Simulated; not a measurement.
# Eu2Se8K2Ge2, PBE: a self-consistent calculation at fixed positions

Program: an electronic-structure code (development build), plane waves with its own PAW datasets. The cell is a known structure type with other elements put in, then strained and with its atoms displaced. It was generated, and needn't be a real material.

## Input

Lengths are in Å, energies in eV and positions fractional. Keys for the starting density, mixing and convergence are left out.

```yaml
crystal:
  lattice:
    - [6.893786, -0.007001, 0.025204]
    - [-0.007108, 6.821101, 0.016663]
    - [-2.733177, 0.02346, 8.593402]
  atoms:
    - { symbol: Eu, position: [0.713448, 0.253852, 0.573629] }
    - { symbol: Eu, position: [0.267694, 0.759683, 0.4421] }
    - { symbol: Se, position: [0.104708, 0.238982, 0.848652] }
    - { symbol: Se, position: [0.911044, 0.758514, 0.165783] }
    - { symbol: Se, position: [0.121609, 0.254151, 0.438179] }
    - { symbol: Se, position: [0.869301, 0.746701, 0.575058] }
    - { symbol: Se, position: [0.49323, 0.993884, 0.265002] }
    - { symbol: Se, position: [0.475326, 0.50982, 0.712921] }
    - { symbol: Se, position: [0.484699, 0.987999, 0.734123] }
    - { symbol: Se, position: [0.517991, 0.497322, 0.263659] }
    - { symbol: K, position: [0.788932, 0.282545, 0.064351] }
    - { symbol: K, position: [0.248808, 0.73267, 0.940763] }
    - { symbol: Ge, position: [0.29464, 0.259649, 0.684862] }
    - { symbol: Ge, position: [0.680008, 0.741503, 0.293899] }
kpoints:
  mp_grid: { grid: [3, 3, 2], shift: [0.0, 0.5, 0.0] }
magnetization:
  spin_polarized: false
scf:
  occupations: { method: fermi_dirac }
  lower_state_search: "off"
hamiltonian:
  pseudopotentials: { kind: paw }
  xc: pbe
basis:
  ecutwfc: 420
```

## Result

- Free energy: -72949.0344 eV per cell, -5210.6453 eV per atom (its zero depends on the PAW datasets)
- Energy extrapolated to zero smearing: -72948.1585 eV per cell
- Valence electrons: 208
- k-points at the start of the run: 10
- Spin: not polarised

Electrons near each atom are the smooth valence density's integral over a sphere (radii in Å: Eu 1.40, Se 1.40, K 1.40, Ge 1.40). The spheres may overlap, only waves up to 11 Å⁻¹ are summed, and the values aren't ionic charges.

| Atom | Electrons |
|---|---|
| Eu 1 | 14.60 |
| Eu 2 | 14.61 |
| Se 3 | 15.12 |
| Se 4 | 15.15 |
| Se 5 | 15.14 |
| Se 6 | 14.96 |
| Se 7 | 15.28 |
| Se 8 | 15.39 |
| Se 9 | 15.17 |
| Se 10 | 15.48 |
| K 11 | 7.80 |
| K 12 | 7.83 |
| Ge 13 | 13.92 |
| Ge 14 | 14.05 |

Long-wave Fourier components of the smooth valence density, as its integral over the cell times exp(-iG·r), in electrons:

| h k l | d, Å | Re | Im |
|---|---|---|---|
| 0 0 1 | 8.603 | -40.9 | 0.62 |
| 0 1 0 | 6.821 | -2.18 | 2.50 |
| 1 0 0 | 6.577 | -25.5 | -4.49 |
| 1 0 -1 | 6.197 | -15.4 | 1.21 |
| 0 1 1 | 5.358 | 39.7 | 0.53 |
| 0 1 -1 | 5.332 | -37.3 | -0.03 |
| 1 -1 0 | 4.736 | 18.6 | 0.63 |
| 1 1 0 | 4.733 | -16.9 | -6.70 |
| 1 0 1 | 4.602 | 33.9 | 1.39 |
| 1 -1 -1 | 4.596 | -0.24 | 1.55 |
| 1 1 -1 | 4.578 | 6.25 | -1.29 |
| 0 0 2 | 4.302 | -35.6 | -8.50 |
| 1 0 -2 | 4.226 | 18.0 | -6.40 |
| 1 1 1 | 3.819 | 2.73 | -2.31 |

This state isn't known to be the ground state.
